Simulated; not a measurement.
# Sn3Zn4H2Si, BLYP: a self-consistent calculation at fixed positions

Program: an electronic-structure code (development build), plane waves with its own PAW datasets. The cell is a crystal's, with a point defect. It was generated, and needn't be a real material.

## Input

Lengths are in Å, energies in eV and positions fractional. Keys for the starting density, mixing and convergence are left out.

```yaml
crystal:
  lattice:
    - [4.159732, 0.077667, 0.023402]
    - [0.077667, 4.189302, -0.013634]
    - [0.056535, -0.032938, 10.177865]
  atoms:
    - { symbol: Sn, position: [0.010594, 0.500897, 0.872052] }
    - { symbol: Sn, position: [0.521271, 0.019777, 0.144865] }
    - { symbol: Zn, position: [0.957069, 0.502114, 0.602302] }
    - { symbol: Zn, position: [0.495059, 0.998606, 0.401367] }
    - { symbol: H, position: [0.009432, 0.554666, 0.247947] }
    - { symbol: H, position: [0.496091, 0.994374, 0.741859] }
    - { symbol: Si, position: [0.998676, 0.997068, 0.494455] }
    - { symbol: Sn, position: [0.510143, 0.484168, 0.494088] }
    - { symbol: Zn, position: [0.037757, 0.959307, 0.010419] }
    - { symbol: Zn, position: [0.466662, 0.512465, 0.005221] }
kpoints:
  mp_grid: { grid: [4, 4, 2], shift: [0.0, 0.0, 0.5] }
magnetization:
  spin_polarized: false
scf:
  occupations: { method: gaussian, width: 0.0118 }
  lower_state_search: "off"
hamiltonian:
  pseudopotentials: { kind: paw }
  xc: blyp
total_charge: 2
basis:
  ecutwfc: 420
```

## Result

- Free energy: -32113.4078 eV per cell, -3211.3408 eV per atom (its zero depends on the PAW datasets)
- Energy extrapolated to zero smearing: -32113.4077 eV per cell
- Valence electrons: 94
- k-points at the start of the run: 16
- Spin: not polarised

Electrons near each atom are the smooth valence density's integral over a sphere (radii in Å: Sn 1.40, Zn 1.40, H 0.66, Si 1.40). The spheres may overlap, only waves up to 11 Å⁻¹ are summed, and the values aren't ionic charges.

| Atom | Electrons |
|---|---|
| Sn 1 | 12.31 |
| Sn 2 | 12.32 |
| Zn 3 | 11.76 |
| Zn 4 | 11.96 |
| H 5 | 0.47 |
| H 6 | 0.46 |
| Si 7 | 3.39 |
| Sn 8 | 12.68 |
| Zn 9 | 11.53 |
| Zn 10 | 11.53 |

Long-wave Fourier components of the smooth valence density, as its integral over the cell times exp(-iG·r), in electrons:

| h k l | d, Å | Re | Im |
|---|---|---|---|
| 0 0 1 | 10.177 | 4.87 | -2.44 |
| 0 0 2 | 5.089 | 35.6 | -0.93 |
| 0 1 0 | 4.187 | -8.41 | 1.57 |
| 1 0 0 | 4.157 | -8.49 | -0.73 |
| 0 1 -1 | 3.881 | 7.21 | 27.5 |
| 1 0 1 | 3.864 | 8.71 | 17.7 |
| 0 1 1 | 3.863 | 5.94 | -21.0 |
| 1 0 -1 | 3.833 | 9.52 | -30.1 |
| 0 0 3 | 3.392 | -1.73 | -1.59 |
| 0 1 -2 | 3.244 | -8.46 | 3.50 |
| 1 0 2 | 3.238 | -2.34 | -3.50 |
| 0 1 2 | 3.223 | -9.69 | 0.76 |
| 1 0 -2 | 3.202 | -9.86 | -2.33 |
| 1 1 0 | 3.007 | -7.88 | 2.01 |

This state isn't known to be the ground state.
